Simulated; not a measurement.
# CoF3Cs, r2SCAN +U: a self-consistent calculation at fixed positions

Program: an electronic-structure code (development build), plane waves with its own PAW datasets. The cell is a known structure type with other elements put in, at an estimated volume. It was generated, and needn't be a real material.

## Input

Lengths are in Å, energies in eV and positions fractional. Keys for the starting density, mixing and convergence are left out.

```yaml
crystal:
  lattice:
    - [4.10719914, 0.0, 0.0]
    - [0.0, 4.10719914, 0.0]
    - [0.0, 0.0, 4.10719914]
  atoms:
    - { symbol: Co, position: [0.0, 0.0, 0.0], spin: 3.0 }
    - { symbol: F, position: [0.5, 0.0, 0.0] }
    - { symbol: F, position: [0.0, 0.5, 0.0] }
    - { symbol: F, position: [0.0, 0.0, 0.5] }
    - { symbol: Cs, position: [0.5, 0.5, 0.5] }
kpoints:
  mp_grid: { grid: [5, 5, 5], shift: [0.5, 0.5, 0.5] }
magnetization:
  spin_polarized: true
scf:
  occupations: { method: fermi_dirac }
hamiltonian:
  pseudopotentials: { kind: paw }
  xc: r2scan
  hubbard:
    projectors: all-electron-ortho-atomic
    sites: [{ species: Co, l: d, u_eff: 4.49 }]
basis:
  ecutwfc: 500
```

## Result

- Free energy: -13250.1204 eV per cell, -2650.0241 eV per atom (its zero depends on the PAW datasets)
- Energy extrapolated to zero smearing: -13250.1204 eV per cell
- Valence electrons: 47
- k-points at the start of the run: 63 (the crystal's symmetry wasn't imposed)
- Spin: collinear
- Total spin moment of the cell: about 3.0 μB

Electrons near each atom are the smooth valence density's integral over a sphere (radii in Å: Co 1.39, F 0.96, Cs 1.40). The spheres may overlap, only waves up to 11 Å⁻¹ are summed, and the values aren't ionic charges. The spin moments are the program's own, from other spheres that don't overlap.

| Atom | Electrons | Spin moment, μB |
|---|---|---|
| Co 1 | 16.30 | 2.68 |
| F 2 | 6.77 | 0.04 |
| F 3 | 6.77 | 0.04 |
| F 4 | 6.77 | 0.04 |
| Cs 5 | 6.76 | 0.00 |

Eigenvalues of the Hubbard occupation matrices (spin up; spin down):

- Co 1 3d: 1.00 1.00 1.00 1.00 1.00; 0.03 0.07 0.07 1.00 1.00

Long-wave Fourier components of the smooth valence density, as the integral over the cell of the density times exp(-iG·r), in electrons:

| h k l | d, Å | Re | Im |
|---|---|---|---|
| 0 0 1 | 4.107 | 15.3 | 0.00 |
| 0 1 0 | 4.107 | 15.3 | 0.00 |
| 1 0 0 | 4.107 | 15.3 | 0.00 |
| 0 1 1 | 2.904 | 9.51 | 0.00 |
| 0 1 -1 | 2.904 | 9.56 | 0.00 |
| 1 0 1 | 2.904 | 9.51 | 0.00 |
| 1 0 -1 | 2.904 | 9.56 | 0.00 |
| 1 1 0 | 2.904 | 9.56 | 0.00 |
| 1 -1 0 | 2.904 | 9.51 | 0.00 |
| 1 1 1 | 2.371 | -4.84 | 0.00 |
| 1 1 -1 | 2.371 | -4.81 | 0.00 |
| 1 -1 1 | 2.371 | -4.84 | 0.00 |
| 1 -1 -1 | 2.371 | -4.84 | 0.00 |
| 0 0 2 | 2.054 | 23.0 | 0.00 |

This state isn't known to be the ground state.
